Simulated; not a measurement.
# Eu2B2Cl2, HSE06: a self-consistent calculation at fixed positions

Program: an electronic-structure code (development build), plane waves with its own PAW datasets. The cell is a known structure type with other elements put in, then strained and with its atoms displaced. It was generated, and needn't be a real material.

## Input

Lengths are in Å, energies in eV and positions fractional. Keys for the starting density, mixing and convergence are left out.

```yaml
crystal:
  lattice:
    - [3.960196, 0.013075, -0.015358]
    - [0.013075, 3.881714, 0.015602]
    - [-0.025958, 0.026371, 6.604679]
  atoms:
    - { symbol: Eu, position: [0.998043, 0.496084, 0.178798], spin: 7.0 }
    - { symbol: Eu, position: [0.489536, 0.006745, 0.821761], spin: 7.0 }
    - { symbol: B, position: [0.992798, 0.996525, 0.997641] }
    - { symbol: B, position: [0.507903, 0.504043, 0.998157] }
    - { symbol: Cl, position: [0.994223, 0.499534, 0.64059] }
    - { symbol: Cl, position: [0.496792, 0.999395, 0.361341] }
kpoints:
  mp_grid: { grid: [3, 3, 2], shift: [0, 0, 0] }
magnetization:
  spin_polarized: true
scf:
  occupations: { method: fermi_dirac }
hamiltonian:
  pseudopotentials: { kind: paw }
  xc: hse06
basis:
  ecutwfc: 420
```

## Result

The hybrid ran on the mesh above. Its free energy and density were then corrected to a 5×5×3 mesh, by adding the change that a PBE run showed between the two meshes.

- Free energy: -20006.8794 eV per cell, -3334.4799 eV per atom (its zero depends on the PAW datasets)
- Valence electrons: 54
- k-points at the start of the run: 10
- Spin: collinear
- Total spin moment of the cell: about 12.9 μB

Electrons near each atom are the smooth valence density's integral over a sphere (radii in Å: Eu 1.40, B 1.15, Cl 1.28). The spheres may overlap, only waves up to 11 Å⁻¹ are summed, and the values aren't ionic charges. The spin moments are the program's own, from other spheres that don't overlap.

| Atom | Electrons | Spin moment, μB |
|---|---|---|
| Eu 1 | 15.17 | 6.14 |
| Eu 2 | 15.20 | 6.12 |
| B 3 | 2.84 | 0.12 |
| B 4 | 2.84 | 0.11 |
| Cl 5 | 6.26 | 0.00 |
| Cl 6 | 6.26 | 0.00 |

Long-wave Fourier components of the smooth valence density, as its integral over the cell times exp(-iG·r), in electrons:

| h k l | d, Å | Re | Im |
|---|---|---|---|
| 0 0 1 | 6.604 | 10.3 | 0.09 |
| 1 0 0 | 3.960 | 0.02 | -0.36 |
| 0 1 0 | 3.882 | -0.01 | -0.69 |
| 1 0 -1 | 3.408 | -0.55 | 12.8 |
| 1 0 1 | 3.385 | 0.58 | -13.0 |
| 0 1 1 | 3.358 | 0.18 | 12.6 |
| 0 1 -1 | 3.335 | -0.20 | -13.0 |
| 0 0 2 | 3.302 | -10.9 | 0.14 |
| 1 1 0 | 2.781 | -21.9 | -0.75 |
| 1 -1 0 | 2.763 | -21.7 | -1.01 |
| 1 1 1 | 2.564 | -1.73 | -0.10 |
| 1 1 -1 | 2.563 | -1.59 | -0.14 |
| 1 -1 -1 | 2.559 | -2.57 | -0.33 |
| 1 0 -2 | 2.546 | -0.77 | 18.4 |

A later search on this cell and these settings reached a lower state, so the state above isn't the ground state.
